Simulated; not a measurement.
# As8Sr6, LDA: a self-consistent calculation at fixed positions

Program: an electronic-structure code (development build), plane waves with its own PAW datasets. The cell is a slab in vacuum. It was generated, and needn't be a real material.

## Input

Lengths are in Å, energies in eV and positions fractional. Keys for the starting density, mixing and convergence are left out.

```yaml
crystal:
  lattice:
    - [12.77324, 0.0, 0.0]
    - [2.006117, -7.703663, 0.0]
    - [0.0, 0.0, 19.21412079]
  atoms:
    - { symbol: As, position: [0.19401, 0.289146, 0.5363216] }
    - { symbol: As, position: [0.261922, 0.955185, 0.57756498] }
    - { symbol: As, position: [0.506335, 0.362129, 0.40444766] }
    - { symbol: As, position: [0.81323, 0.824169, 0.59555234] }
    - { symbol: As, position: [0.095874, 0.874758, 0.59122295] }
    - { symbol: As, position: [0.167516, 0.357895, 0.42057016] }
    - { symbol: As, position: [0.597734, 0.959295, 0.55640736] }
    - { symbol: As, position: [0.872121, 0.225092, 0.53602647] }
    - { symbol: Sr, position: [0.078256, 0.032292, 0.43716058] }
    - { symbol: Sr, position: [0.654193, 0.607077, 0.50412023] }
    - { symbol: Sr, position: [0.30581, 0.576837, 0.48720987] }
    - { symbol: Sr, position: [0.970525, 0.557172, 0.5136661] }
    - { symbol: Sr, position: [0.739212, 0.013751, 0.43019216] }
    - { symbol: Sr, position: [0.374746, 0.075026, 0.43853357] }
kpoints:
  mp_grid: { grid: [2, 3, 1], shift: [0.5, 0.5, 0.0] }
magnetization:
  spin_polarized: false
scf:
  occupations: { method: fermi_dirac }
hamiltonian:
  pseudopotentials: { kind: paw }
  xc: lda
basis:
  ecutwfc: 420
```

## Result

- Free energy: -58854.2683 eV per cell, -4203.8763 eV per atom (its zero depends on the PAW datasets)
- Energy extrapolated to zero smearing: -58854.0078 eV per cell
- Valence electrons: 180
- k-points at the start of the run: 3
- Spin: not polarised

Electrons near each atom are the smooth valence density's integral over a sphere (radii in Å: As 1.40, Sr 1.40). The spheres may overlap, only waves up to 11 Å⁻¹ are summed, and the values aren't ionic charges.

| Atom | Electrons |
|---|---|
| As 1 | 14.11 |
| As 2 | 13.92 |
| As 3 | 13.79 |
| As 4 | 13.70 |
| As 5 | 13.84 |
| As 6 | 14.17 |
| As 7 | 13.81 |
| As 8 | 13.71 |
| Sr 9 | 8.02 |
| Sr 10 | 7.99 |
| Sr 11 | 8.02 |
| Sr 12 | 8.04 |
| Sr 13 | 7.98 |
| Sr 14 | 8.02 |

Long-wave Fourier components of the smooth valence density, as the integral over the cell of the density times exp(-iG·r), in electrons:

| h k l | d, Å | Re | Im |
|---|---|---|---|
| 0 0 1 | 19.214 | -162 | 8.82 |
| 1 0 0 | 12.361 | 14.0 | -17.3 |
| 1 0 1 | 10.396 | -18.7 | 29.3 |
| 1 0 -1 | 10.396 | -7.51 | 1.64 |
| 0 0 2 | 9.607 | 114 | -16.0 |
| 0 1 0 | 7.704 | 26.1 | -13.9 |
| 1 0 2 | 7.585 | 19.9 | -32.4 |
| 1 0 -2 | 7.585 | 1.04 | 11.6 |
| 1 1 0 | 7.433 | -16.4 | 6.78 |
| 0 1 1 | 7.150 | -44.8 | 33.4 |
| 0 1 -1 | 7.150 | 1.42 | -5.83 |
| 1 1 1 | 6.932 | 23.4 | -4.70 |
| 1 1 -1 | 6.932 | 8.79 | -2.67 |
| 0 0 3 | 6.405 | -54.2 | 20.5 |

This state isn't known to be the ground state.
